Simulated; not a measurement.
# LaB6, a composed functional: a self-consistent calculation at fixed positions

Program: an electronic-structure code (development build), plane waves with its own PAW datasets. The cell is strained, with displaced atoms. It was generated, and needn't be a real material.

## Input

Lengths are in Å, energies in eV and positions fractional. Keys for the starting density, mixing and convergence are left out.

```yaml
crystal:
  lattice:
    - [4.122981, -0.032459, -0.010293]
    - [-0.032459, 4.05261, -0.136758]
    - [-0.010293, -0.136758, 4.010688]
  atoms:
    - { symbol: La, position: [0.023511, 0.046674, 0.006674] }
    - { symbol: B, position: [0.56716, 0.564461, 0.217483] }
    - { symbol: B, position: [0.508858, 0.533374, 0.773102] }
    - { symbol: B, position: [0.203054, 0.500288, 0.466892] }
    - { symbol: B, position: [0.813671, 0.506895, 0.479126] }
    - { symbol: B, position: [0.496301, 0.225619, 0.536956] }
    - { symbol: B, position: [0.471917, 0.77336, 0.477035] }
kpoints:
  mp_grid: { grid: [5, 5, 5], shift: [0.0, 0.5, 0.5] }
magnetization:
  spin_polarized: false
scf:
  occupations: { method: fermi_dirac }
  lower_state_search: "off"
hamiltonian:
  pseudopotentials: { kind: paw }
  xc: { exchange: r2scan, correlation: pbe }
basis:
  ecutwfc: 500
```

## Result

- Free energy: -7204.1449 eV per cell, -1029.1636 eV per atom (its zero depends on the PAW datasets)
- Energy extrapolated to zero smearing: -7204.1319 eV per cell
- Valence electrons: 29
- k-points at the start of the run: 63
- Spin: not polarised

Electrons near each atom are the smooth valence density's integral over a sphere (radii in Å: La 1.40, B 1.15). The spheres may overlap, only waves up to 11 Å⁻¹ are summed, and the values aren't ionic charges.

| Atom | Electrons |
|---|---|
| La 1 | 8.25 |
| B 2 | 4.11 |
| B 3 | 3.95 |
| B 4 | 3.91 |
| B 5 | 3.98 |
| B 6 | 3.69 |
| B 7 | 4.29 |

Long-wave Fourier components of the smooth valence density, as its integral over the cell times exp(-iG·r), in electrons:

| h k l | d, Å | Re | Im |
|---|---|---|---|
| 1 0 0 | 4.122 | -0.58 | -0.43 |
| 0 1 0 | 4.045 | -1.53 | -0.42 |
| 0 0 1 | 4.004 | -1.25 | -0.76 |
| 0 1 -1 | 2.947 | 4.88 | -1.35 |
| 1 -1 0 | 2.911 | 4.98 | 0.74 |
| 1 0 -1 | 2.881 | 4.60 | 0.50 |
| 1 1 0 | 2.864 | 4.32 | -3.03 |
| 1 0 1 | 2.864 | 5.22 | -0.63 |
| 0 1 1 | 2.754 | 5.61 | -0.69 |
| 1 -1 1 | 2.406 | 4.25 | 0.36 |
| 1 1 -1 | 2.389 | 4.25 | -1.45 |
| 1 -1 -1 | 2.306 | 3.18 | 0.26 |
| 1 1 1 | 2.274 | 2.10 | -0.76 |
| 2 0 0 | 2.061 | 2.84 | -0.65 |

This state isn't known to be the ground state.
